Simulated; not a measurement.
# C2H4Cl2F2, r2SCAN: a self-consistent calculation at fixed positions

Program: an electronic-structure code (development build), plane waves with its own PAW datasets. The cell is strained, with displaced atoms. It was generated, and needn't be a real material.

## Input

Lengths are in Å, energies in eV and positions fractional. Keys for the starting density, mixing and convergence are left out.

```yaml
crystal:
  lattice:
    - [6.840554, -0.005462, 0.087067]
    - [-0.003347, 4.075014, 0.019669]
    - [-1.52407, 0.023883, 4.809093]
  atoms:
    - { symbol: C, position: [0.213203, 0.828526, 0.352228] }
    - { symbol: C, position: [0.80767, 0.372649, 0.645173] }
    - { symbol: H, position: [0.151244, 0.59574, 0.313453] }
    - { symbol: H, position: [0.837285, 0.108793, 0.710305] }
    - { symbol: H, position: [0.265729, 0.882326, 0.545466] }
    - { symbol: H, position: [0.742558, 0.402973, 0.408354] }
    - { symbol: Cl, position: [0.357245, 0.979157, 0.175093] }
    - { symbol: Cl, position: [0.625922, 0.497419, 0.812315] }
    - { symbol: F, position: [0.005133, 0.056821, 0.240464] }
    - { symbol: F, position: [0.975116, 0.561938, 0.720338] }
kpoints:
  mp_grid: { grid: [3, 5, 4], shift: [0.0, 0.0, 0.0] }
magnetization:
  spin_polarized: false
scf:
  occupations: { method: cold, width: 0.0755 }
  lower_state_search: "off"
hamiltonian:
  pseudopotentials: { kind: paw }
  xc: r2scan
basis:
  ecutwfc: 500
```

## Result

- Free energy: -4353.2466 eV per cell, -435.3247 eV per atom (its zero depends on the PAW datasets)
- Energy extrapolated to zero smearing: -4353.2466 eV per cell
- Valence electrons: 40
- k-points at the start of the run: 31
- Spin: not polarised

Electrons near each atom are the smooth valence density's integral over a sphere (radii in Å: C 1.06, H 0.66, Cl 1.28, F 0.96). The spheres may overlap, only waves up to 11 Å⁻¹ are summed, and the values aren't ionic charges.

| Atom | Electrons |
|---|---|
| C 1 | 4.59 |
| C 2 | 4.76 |
| H 3 | 0.94 |
| H 4 | 0.84 |
| H 5 | 1.06 |
| H 6 | 0.81 |
| Cl 7 | 6.53 |
| Cl 8 | 6.37 |
| F 9 | 6.66 |
| F 10 | 6.88 |

Long-wave Fourier components of the smooth valence density, as its integral over the cell times exp(-iG·r), in electrons:

| h k l | d, Å | Re | Im |
|---|---|---|---|
| 1 0 0 | 6.547 | 8.15 | 0.36 |
| 0 0 1 | 4.828 | -2.11 | -0.19 |
| 1 0 -1 | 4.570 | 8.48 | 0.11 |
| 0 1 0 | 4.075 | -0.61 | 1.20 |
| 1 1 0 | 3.462 | 5.71 | -10.3 |
| 1 -1 0 | 3.458 | -5.37 | -9.61 |
| 1 0 1 | 3.439 | -14.8 | -0.73 |
| 2 0 0 | 3.274 | 4.28 | 1.74 |
| 2 0 -1 | 3.170 | 1.01 | -1.15 |
| 0 1 1 | 3.129 | 1.74 | -18.1 |
| 0 1 -1 | 3.099 | 2.02 | 16.7 |
| 1 -1 -1 | 3.054 | 0.67 | 5.58 |
| 1 1 -1 | 3.029 | 0.95 | 6.27 |
| 1 1 1 | 2.638 | -3.40 | -6.88 |

This state isn't known to be the ground state.
